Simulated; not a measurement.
# Sb2Mg2Yb, PBEsol: a self-consistent calculation at fixed positions

Program: an electronic-structure code (development build), plane waves with its own PAW datasets. The cell is a crystal's, with a point defect. It was generated, and needn't be a real material.

## Input

Lengths are in Å, energies in eV and positions fractional. Keys for the starting density, mixing and convergence are left out.

```yaml
crystal:
  lattice:
    - [4.694352, -0.003449, 0.004422]
    - [-2.350163, 4.057008, 0.000251]
    - [0.00717, 0.004609, 7.630704]
  atoms:
    - { symbol: Sb, position: [0.692577, 0.363722, 0.24741] }
    - { symbol: Sb, position: [0.361221, 0.660729, 0.714282] }
    - { symbol: Mg, position: [0.081739, 0.971574, 0.010929] }
    - { symbol: Mg, position: [0.722291, 0.446455, 0.679044] }
    - { symbol: Yb, position: [0.343556, 0.634331, 0.320644] }
kpoints:
  mp_grid: { grid: [5, 5, 3], shift: [0.0, 0.0, 0.5] }
magnetization:
  spin_polarized: false
scf:
  occupations: { method: fermi_dirac }
  lower_state_search: "off"
hamiltonian:
  pseudopotentials: { kind: paw }
  xc: pbesol
basis:
  ecutwfc: 420
```

## Result

- Free energy: -30317.4051 eV per cell, -6063.4810 eV per atom (its zero depends on the PAW datasets)
- Energy extrapolated to zero smearing: -30317.3646 eV per cell
- Valence electrons: 74
- k-points at the start of the run: 38
- Spin: not polarised

Electrons near each atom are the smooth valence density's integral over a sphere (radii in Å: Sb 1.40, Mg 1.40, Yb 1.40). The spheres may overlap, only waves up to 11 Å⁻¹ are summed, and the values aren't ionic charges.

| Atom | Electrons |
|---|---|
| Sb 1 | 13.42 |
| Sb 2 | 13.33 |
| Mg 3 | 8.66 |
| Mg 4 | 9.08 |
| Yb 5 | 22.28 |

Long-wave Fourier components of the smooth valence density, as its integral over the cell times exp(-iG·r), in electrons:

| h k l | d, Å | Re | Im |
|---|---|---|---|
| 0 0 1 | 7.631 | -7.20 | -12.8 |
| 1 -1 0 | 4.066 | -8.63 | 6.36 |
| 1 0 0 | 4.060 | -16.1 | -10.0 |
| 0 1 0 | 4.055 | -25.5 | 14.0 |
| 0 0 2 | 3.815 | -29.3 | 2.26 |
| 1 -1 1 | 3.590 | 12.5 | -6.99 |
| 1 0 1 | 3.588 | 9.48 | 5.99 |
| 1 -1 -1 | 3.587 | 5.21 | -15.8 |
| 0 1 1 | 3.583 | 15.1 | -0.16 |
| 1 0 -1 | 3.581 | 16.2 | -3.15 |
| 0 1 -1 | 3.579 | 18.4 | -10.7 |
| 1 0 2 | 2.784 | 32.2 | -5.63 |
| 1 -1 2 | 2.784 | 0.13 | -11.2 |
| 1 -1 -2 | 2.781 | 29.0 | -7.67 |

This state isn't known to be the ground state.
